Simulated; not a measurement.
# Se8Ge4, r2SCAN: a self-consistent calculation at fixed positions

Program: an electronic-structure code (development build), plane waves with its own PAW datasets. The cell is a known structure type with other elements put in, then strained and with its atoms displaced. It was generated, and needn't be a real material. It carries a charge of -2 e.

## Input

Lengths are in Å, energies in eV and positions fractional. Keys for the starting density, mixing and convergence are left out.

```yaml
crystal:
  lattice:
    - [7.020858, -0.118703, 0.079407]
    - [-3.441792, 5.83246, 0.082469]
    - [-0.1108, -1.95766, 6.561414]
  atoms:
    - { symbol: Se, position: [0.354139, 0.474501, 0.2331] }
    - { symbol: Se, position: [0.644097, 0.458059, 0.766262] }
    - { symbol: Ge, position: [0.233745, 0.256573, 0.456702] }
    - { symbol: Ge, position: [0.774938, 0.711432, 0.549433] }
    - { symbol: Se, position: [0.329547, 0.951798, 0.179553] }
    - { symbol: Se, position: [0.637107, 0.986655, 0.745758] }
    - { symbol: Se, position: [0.09765, 0.009438, 0.734279] }
    - { symbol: Se, position: [0.863738, 0.023626, 0.303283] }
    - { symbol: Se, position: [0.127307, 0.416629, 0.688368] }
    - { symbol: Se, position: [0.83831, 0.539265, 0.315677] }
    - { symbol: Ge, position: [0.297409, 0.685754, 0.44597] }
    - { symbol: Ge, position: [0.677875, 0.290907, 0.532371] }
kpoints:
  mp_grid: { grid: [3, 3, 3], shift: [0.5, 0.0, 0.0] }
magnetization:
  spin_polarized: false
scf:
  occupations: { method: fermi_dirac }
  lower_state_search: "off"
hamiltonian:
  pseudopotentials: { kind: paw }
  xc: r2scan
total_charge: -2
basis:
  ecutwfc: 500
```

## Result

- Free energy: -61006.7242 eV per cell, -5083.8937 eV per atom (its zero depends on the PAW datasets)
- Energy extrapolated to zero smearing: -61006.6240 eV per cell
- Valence electrons: 186
- k-points at the start of the run: 14
- Spin: not polarised

Electrons near each atom are the smooth valence density's integral over a sphere (radii in Å: Se 1.40, Ge 1.40). The spheres may overlap, only waves up to 11 Å⁻¹ are summed, and the values aren't ionic charges.

| Atom | Electrons |
|---|---|
| Se 1 | 15.69 |
| Se 2 | 15.93 |
| Ge 3 | 13.80 |
| Ge 4 | 14.07 |
| Se 5 | 14.91 |
| Se 6 | 15.08 |
| Se 7 | 15.28 |
| Se 8 | 15.20 |
| Se 9 | 15.45 |
| Se 10 | 15.68 |
| Ge 11 | 13.47 |
| Ge 12 | 14.13 |

Long-wave Fourier components of the smooth valence density, as the integral over the cell of the density times exp(-iG·r), in electrons:

| h k l | d, Å | Re | Im |
|---|---|---|---|
| 0 0 1 | 6.602 | -57.4 | 1.04 |
| 1 -1 0 | 5.953 | 14.1 | 0.06 |
| 1 0 0 | 5.926 | -0.96 | 1.80 |
| 0 1 0 | 5.567 | -8.84 | -7.92 |
| 0 1 -1 | 4.954 | 5.63 | 0.34 |
| 1 -1 1 | 4.767 | -5.32 | -1.38 |
| 1 0 -1 | 4.761 | 8.42 | -10.6 |
| 1 -1 -1 | 4.141 | -8.83 | -6.92 |
| 1 0 1 | 4.127 | -25.7 | -6.08 |
| 0 1 1 | 3.789 | 25.7 | 8.02 |
| 2 -1 0 | 3.511 | 42.8 | 0.34 |
| 0 0 2 | 3.301 | -43.9 | -2.70 |
| 1 -2 0 | 3.288 | -5.57 | 15.8 |
| 1 1 0 | 3.274 | 2.62 | -2.90 |

This state isn't known to be the ground state.
